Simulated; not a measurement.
# LiBr2, r2SCAN0: a self-consistent calculation at fixed positions

Program: an electronic-structure code (development build), plane waves with its own PAW datasets. The cell is a known structure type with other elements put in, at an estimated volume. It was generated, and needn't be a real material.

## Input

Lengths are in Å, energies in eV and positions fractional. Keys for the starting density, mixing and convergence are left out.

```yaml
crystal:
  lattice:
    - [3.811658, 0.0, 0.0]
    - [-1.905829, 3.300995, 0.0]
    - [0.0, 0.0, 6.288427]
  atoms:
    - { symbol: Li, position: [0.0, 0.0, 0.0] }
    - { symbol: Br, position: [0.33333, 0.66667, 0.25] }
    - { symbol: Br, position: [0.66667, 0.33333, 0.75] }
kpoints:
  mp_grid: { grid: [3, 3, 2], shift: [0, 0, 0] }
magnetization:
  spin_polarized: false
scf:
  occupations: { method: methfessel_paxton, width: 0.0199 }
hamiltonian:
  pseudopotentials: { kind: paw }
  xc: r2scan0
basis:
  ecutwfc: 500
```

## Result

The hybrid ran on the mesh above. Its free energy and density were then corrected to a 5×5×3 mesh, by adding the change that an r2SCAN run showed between the two meshes.

- Free energy: -5791.7086 eV per cell, -1930.5695 eV per atom (its zero depends on the PAW datasets)
- Valence electrons: 17
- k-points at the start of the run: 6
- Spin: not polarised

Electrons near each atom are the smooth valence density's integral over a sphere (radii in Å: Li 1.40, Br 1.40). The spheres may overlap, only waves up to 11 Å⁻¹ are summed, and the values aren't ionic charges.

| Atom | Electrons |
|---|---|
| Li 1 | 2.59 |
| Br 2 | 5.92 |
| Br 3 | 5.92 |

Long-wave Fourier components of the smooth valence density, as its integral over the cell times exp(-iG·r), in electrons:

| h k l | d, Å | Re | Im |
|---|---|---|---|
| 0 0 1 | 6.288 | 2.47 | 0.00 |
| 1 0 0 | 3.301 | -1.44 | 0.00 |
| 0 1 0 | 3.301 | -1.44 | 0.00 |
| 1 -1 0 | 3.301 | -1.44 | 0.00 |
| 0 0 2 | 3.144 | -4.21 | 0.00 |
| 1 0 1 | 2.923 | -2.88 | 0.00 |
| 1 0 -1 | 2.923 | 6.39 | 0.00 |
| 1 -1 1 | 2.923 | 6.39 | 0.00 |
| 1 -1 -1 | 2.923 | -2.88 | 0.00 |
| 0 1 1 | 2.923 | 6.39 | 0.00 |
| 0 1 -1 | 2.923 | -2.88 | 0.00 |
| 1 0 2 | 2.277 | 2.87 | 0.00 |
| 1 0 -2 | 2.277 | 2.97 | 0.00 |
| 0 1 2 | 2.277 | 2.97 | 0.00 |

A later search on this cell and these settings reached a state 20 meV per atom lower, so the state above isn't the ground state.
